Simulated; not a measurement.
# O6NdAl2, r2SCAN: a self-consistent calculation at fixed positions

Program: an electronic-structure code (development build), plane waves with its own PAW datasets. The cell is a crystal's, with a point defect. It was generated, and needn't be a real material.

## Input

Lengths are in Å, energies in eV and positions fractional. Keys for the starting density, mixing and convergence are left out.

```yaml
crystal:
  lattice:
    - [2.718199, 1.558354, 4.427601]
    - [-2.689679, 1.545779, 4.414501]
    - [0.003369, -3.124883, 4.428437]
  atoms:
    - { symbol: O, position: [0.807407, 0.710663, 0.242068] }
    - { symbol: O, position: [0.253628, 0.783417, 0.707334] }
    - { symbol: O, position: [0.715085, 0.260578, 0.783419] }
    - { symbol: O, position: [0.215822, 0.286367, 0.756647] }
    - { symbol: O, position: [0.735664, 0.212064, 0.300128] }
    - { symbol: O, position: [0.305333, 0.742324, 0.190965] }
    - { symbol: Nd, position: [0.259035, 0.248529, 0.237896] }
    - { symbol: Al, position: [0.002692, 0.008097, 0.99331] }
    - { symbol: Al, position: [0.509552, 0.505756, 0.494696] }
kpoints:
  mp_grid: { grid: [4, 4, 4], shift: [0.5, 0.5, 0.5] }
magnetization:
  spin_polarized: false
scf:
  occupations: { method: fermi_dirac }
  lower_state_search: standard
hamiltonian:
  pseudopotentials: { kind: paw }
  xc: r2scan
basis:
  ecutwfc: 500
```

## Result

- Free energy: -11841.0593 eV per cell, -1315.6733 eV per atom (its zero depends on the PAW datasets)
- Energy extrapolated to zero smearing: -11840.8181 eV per cell
- Valence electrons: 56
- k-points at the start of the run: 32
- Spin: not polarised

Electrons near each atom are the smooth valence density's integral over a sphere (radii in Å: O 0.95, Nd 1.40, Al 1.40). The spheres may overlap, only waves up to 11 Å⁻¹ are summed, and the values aren't ionic charges.

| Atom | Electrons |
|---|---|
| O 1 | 5.66 |
| O 2 | 5.65 |
| O 3 | 5.67 |
| O 4 | 5.63 |
| O 5 | 5.63 |
| O 6 | 5.61 |
| Nd 7 | 11.22 |
| Al 8 | 3.53 |
| Al 9 | 3.58 |

Long-wave Fourier components of the smooth valence density, as its integral over the cell times exp(-iG·r), in electrons:

| h k l | d, Å | Re | Im |
|---|---|---|---|
| 1 0 0 | 4.427 | -1.08 | -9.11 |
| 1 1 1 | 4.423 | 0.35 | 9.20 |
| 0 0 1 | 4.415 | 1.17 | -8.75 |
| 0 1 0 | 4.399 | -0.68 | -9.09 |
| 1 0 1 | 3.831 | 3.10 | -0.92 |
| 0 1 1 | 3.826 | 2.70 | 0.18 |
| 1 1 0 | 3.817 | 3.03 | 0.64 |
| 2 1 1 | 2.712 | -1.62 | 1.80 |
| 1 1 2 | 2.710 | -1.35 | -0.58 |
| 1 0 -1 | 2.707 | -2.71 | -1.56 |
| 1 -1 0 | 2.704 | -2.82 | -0.78 |
| 1 2 1 | 2.698 | -1.89 | 0.24 |
| 0 1 -1 | 2.696 | -2.98 | 0.45 |
| 2 1 2 | 2.313 | -0.32 | -4.57 |

This state isn't known to be the ground state.
